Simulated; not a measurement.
# TbGe2Co2, r2SCAN +U: a self-consistent calculation at fixed positions

Program: an electronic-structure code (development build), plane waves with its own PAW datasets. The cell is a slab in vacuum. It was generated, and needn't be a real material.

## Input

Lengths are in Å, energies in eV and positions fractional. Keys for the starting density, mixing and convergence are left out.

```yaml
crystal:
  lattice:
    - [5.802335, 0.0, 0.0]
    - [1.173235, -3.610913, 0.0]
    - [0.0, 0.0, 19.90949053]
  atoms:
    - { symbol: Tb, position: [0.018454, 0.024087, 0.42693207] }
    - { symbol: Ge, position: [0.379527, 0.348204, 0.50865237] }
    - { symbol: Ge, position: [0.94423, 0.614669, 0.54627819] }
    - { symbol: Co, position: [0.7184, 0.104927, 0.57306793] }
    - { symbol: Co, position: [0.574093, 0.828996, 0.4817295] }
kpoints:
  mp_grid: { grid: [3, 5, 1], shift: [0.0, 0.5, 0.0] }
magnetization:
  spin_polarized: false
scf:
  occupations: { method: fermi_dirac }
hamiltonian:
  pseudopotentials: { kind: paw }
  xc: r2scan
  hubbard:
    projectors: all-electron-ortho-atomic
    sites:
      - { species: Co, l: d, u_eff: 4.28 }
      - { species: Tb, l: f, u_eff: 5.56 }
efield:
  axis: 3
  dipole_correction: true
  amplitude: -0.299
basis:
  ecutwfc: 500
```

## Result

- Free energy: -28808.4895 eV per cell, -5761.6979 eV per atom (its zero depends on the PAW datasets)
- Energy extrapolated to zero smearing: -28808.3887 eV per cell
- Valence electrons: 81
- k-points at the start of the run: 8
- Spin: not polarised

Electrons near each atom are the smooth valence density's integral over a sphere (radii in Å: Tb 1.40, Ge 1.40, Co 1.39). The spheres may overlap, only waves up to 11 Å⁻¹ are summed, and the values aren't ionic charges.

| Atom | Electrons |
|---|---|
| Tb 1 | 16.62 |
| Ge 2 | 13.49 |
| Ge 3 | 13.47 |
| Co 4 | 16.91 |
| Co 5 | 17.05 |

Eigenvalues of the Hubbard occupation matrices (for one spin):

- Tb 1 4f: 0.01 0.01 0.12 1.00 1.00 1.00 1.00
- Co 4 3d: 0.32 0.85 0.92 0.93 0.98
- Co 5 3d: 0.58 0.79 0.86 0.90 0.93

Long-wave Fourier components of the smooth valence density, as its integral over the cell times exp(-iG·r), in electrons:

| h k l | d, Å | Re | Im |
|---|---|---|---|
| 0 0 1 | 19.910 | -75.8 | 2.08 |
| 0 0 2 | 9.955 | 61.6 | -4.07 |
| 0 0 3 | 6.636 | -42.3 | 5.70 |
| 1 0 0 | 5.518 | 1.27 | 16.0 |
| 1 0 1 | 5.318 | -6.86 | -18.0 |
| 1 0 -1 | 5.318 | 7.73 | -10.7 |
| 0 0 4 | 4.977 | 22.3 | -6.60 |
| 1 0 2 | 4.826 | 7.71 | 15.5 |
| 1 0 -2 | 4.826 | -17.8 | 4.03 |
| 1 0 3 | 4.243 | -3.80 | -8.73 |
| 1 0 -3 | 4.243 | 26.2 | 1.91 |
| 0 0 5 | 3.982 | -5.48 | 6.47 |
| 1 0 4 | 3.696 | -3.67 | -0.94 |
| 1 0 -4 | 3.696 | -31.1 | -5.53 |

This state isn't known to be the ground state.
